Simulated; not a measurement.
# CsTa3O10Ca2, r2SCAN: a self-consistent calculation at fixed positions

Program: an electronic-structure code (development build), plane waves with its own PAW datasets. The cell is strained, with displaced atoms. It was generated, and needn't be a real material.

## Input

Lengths are in Å, energies in eV and positions fractional. Keys for the starting density, mixing and convergence are left out.

```yaml
crystal:
  lattice:
    - [3.83857852, -0.007649, -0.00712875]
    - [-0.007649, 3.86017451, 0.02138252]
    - [-0.02812811, 0.08436966, 15.18069972]
  atoms:
    - { symbol: Cs, position: [0.49703402, 0.51330071, 0.50109181] }
    - { symbol: Ta, position: [0.99224014, 0.99924237, 0.99783727] }
    - { symbol: Ta, position: [0.94928348, 0.01666326, 0.27519568] }
    - { symbol: Ta, position: [0.00652165, 0.99894473, 0.71955014] }
    - { symbol: O, position: [0.99429047, 0.4877957, 0.25840294] }
    - { symbol: O, position: [0.50353218, 0.01614966, 0.25860842] }
    - { symbol: O, position: [0.98576585, 0.49619443, 0.74010743] }
    - { symbol: O, position: [0.48783934, 0.00927017, 0.74124958] }
    - { symbol: O, position: [0.99571736, 0.00919165, 0.12478101] }
    - { symbol: O, position: [0.00427525, 0.01545848, 0.87133927] }
    - { symbol: O, position: [0.988359, 0.98954615, 0.38908536] }
    - { symbol: O, position: [0.99359969, 0.98119656, 0.60807368] }
    - { symbol: Ca, position: [0.50184809, 0.50331106, 0.14754913] }
    - { symbol: Ca, position: [0.49021828, 0.49823625, 0.8528375] }
    - { symbol: O, position: [0.0114212, 0.510195, 1.575e-05] }
    - { symbol: O, position: [0.51023708, 0.01018356, 0.99655513] }
kpoints:
  mp_grid: { grid: [5, 5, 2], shift: [0.5, 0.5, 0.5] }
magnetization:
  spin_polarized: false
scf:
  occupations: { method: fermi_dirac }
  lower_state_search: "off"
hamiltonian:
  pseudopotentials: { kind: paw }
  xc: r2scan
basis:
  ecutwfc: 500
```

## Result

- Free energy: -44870.6689 eV per cell, -2804.4168 eV per atom (its zero depends on the PAW datasets)
- Energy extrapolated to zero smearing: -44870.6689 eV per cell
- Valence electrons: 128
- k-points at the start of the run: 25
- Spin: not polarised

Electrons near each atom are the smooth valence density's integral over a sphere (radii in Å: Cs 1.40, Ta 1.40, O 0.95, Ca 1.40). The spheres may overlap, only waves up to 11 Å⁻¹ are summed, and the values aren't ionic charges.

| Atom | Electrons |
|---|---|
| Cs 1 | 6.69 |
| Ta 2 | 12.49 |
| Ta 3 | 12.92 |
| Ta 4 | 12.64 |
| O 5 | 5.90 |
| O 6 | 5.98 |
| O 7 | 5.88 |
| O 8 | 5.90 |
| O 9 | 5.80 |
| O 10 | 5.80 |
| O 11 | 5.82 |
| O 12 | 5.87 |
| Ca 13 | 8.36 |
| Ca 14 | 8.35 |
| O 15 | 5.90 |
| O 16 | 5.92 |

Long-wave Fourier components of the smooth valence density, as its integral over the cell times exp(-iG·r), in electrons:

| h k l | d, Å | Re | Im |
|---|---|---|---|
| 0 0 1 | 15.180 | 20.8 | 0.29 |
| 0 0 2 | 7.590 | -16.9 | -0.27 |
| 0 0 3 | 5.060 | 11.0 | 1.24 |
| 0 1 0 | 3.860 | 27.2 | -1.54 |
| 1 0 0 | 3.838 | 26.9 | 3.13 |
| 0 0 4 | 3.795 | 23.9 | 0.99 |
| 0 1 1 | 3.751 | -0.32 | -1.21 |
| 0 1 -1 | 3.731 | 2.10 | -1.54 |
| 1 0 -1 | 3.725 | -2.84 | -0.85 |
| 1 0 1 | 3.718 | 4.59 | -0.26 |
| 0 1 2 | 3.456 | -4.16 | 2.67 |
| 1 0 -2 | 3.430 | -4.46 | -1.25 |
| 0 1 -2 | 3.425 | -6.01 | 2.39 |
| 1 0 2 | 3.420 | -5.07 | -2.40 |

This state isn't known to be the ground state.
